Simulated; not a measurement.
# Cm2Cl6, PBE: a self-consistent calculation at fixed positions

Program: an electronic-structure code (development build), plane waves with its own PAW datasets. The cell is strained, with displaced atoms. It was generated, and needn't be a real material.

## Input

Lengths are in Å, energies in eV and positions fractional. Keys for the starting density, mixing and convergence are left out.

```yaml
crystal:
  lattice:
    - [3.756983, 6.5384, -0.044735]
    - [-3.757483, 6.538689, -0.047402]
    - [0.001514, -0.030189, 4.273281]
  atoms:
    - { symbol: Cm, position: [0.31227, 0.343554, 0.19394] }
    - { symbol: Cm, position: [0.628995, 0.690954, 0.753898] }
    - { symbol: Cl, position: [0.366342, 0.890554, 0.180232] }
    - { symbol: Cl, position: [0.149553, 0.295134, 0.714682] }
    - { symbol: Cl, position: [0.718321, 0.343008, 0.200717] }
    - { symbol: Cl, position: [0.66782, 0.03935, 0.651899] }
    - { symbol: Cl, position: [0.937368, 0.692859, 0.245359] }
    - { symbol: Cl, position: [0.36696, 0.600043, 0.759777] }
kpoints:
  mp_grid: { grid: [3, 3, 4], shift: [0.5, 0.5, 0.0] }
magnetization:
  spin_polarized: false
scf:
  occupations: { method: fermi_dirac }
  lower_state_search: "off"
hamiltonian:
  pseudopotentials: { kind: paw }
  xc: pbe
basis:
  ecutwfc: 420
```

## Result

- Free energy: -38870.0276 eV per cell, -4858.7534 eV per atom (its zero depends on the PAW datasets)
- Energy extrapolated to zero smearing: -38869.2609 eV per cell
- Valence electrons: 78
- k-points at the start of the run: 19
- Spin: not polarised

Electrons near each atom are the smooth valence density's integral over a sphere (radii in Å: Cm 1.40, Cl 1.28). The spheres may overlap, only waves up to 11 Å⁻¹ are summed, and the values aren't ionic charges.

| Atom | Electrons |
|---|---|
| Cm 1 | 15.38 |
| Cm 2 | 15.43 |
| Cl 3 | 6.26 |
| Cl 4 | 6.32 |
| Cl 5 | 6.16 |
| Cl 6 | 6.17 |
| Cl 7 | 6.20 |
| Cl 8 | 6.34 |

Long-wave Fourier components of the smooth valence density, as its integral over the cell times exp(-iG·r), in electrons:

| h k l | d, Å | Re | Im |
|---|---|---|---|
| 1 1 0 | 6.538 | -15.0 | 0.05 |
| 0 1 0 | 6.516 | -15.4 | 2.21 |
| 1 0 0 | 6.515 | -19.3 | -3.27 |
| 0 0 1 | 4.273 | 4.82 | 0.42 |
| 1 2 0 | 3.771 | 15.7 | -0.08 |
| 2 1 0 | 3.770 | 6.71 | 11.1 |
| 1 -1 0 | 3.757 | 14.7 | 9.66 |
| 1 1 -1 | 3.600 | -13.1 | -1.09 |
| 0 1 -1 | 3.586 | 9.70 | -2.45 |
| 1 0 -1 | 3.584 | 8.91 | 1.52 |
| 1 0 1 | 3.563 | -13.9 | -11.4 |
| 0 1 1 | 3.561 | -17.6 | 0.32 |
| 1 1 1 | 3.554 | 14.2 | -1.60 |
| 2 2 0 | 3.269 | -8.49 | -6.10 |

This state isn't known to be the ground state.
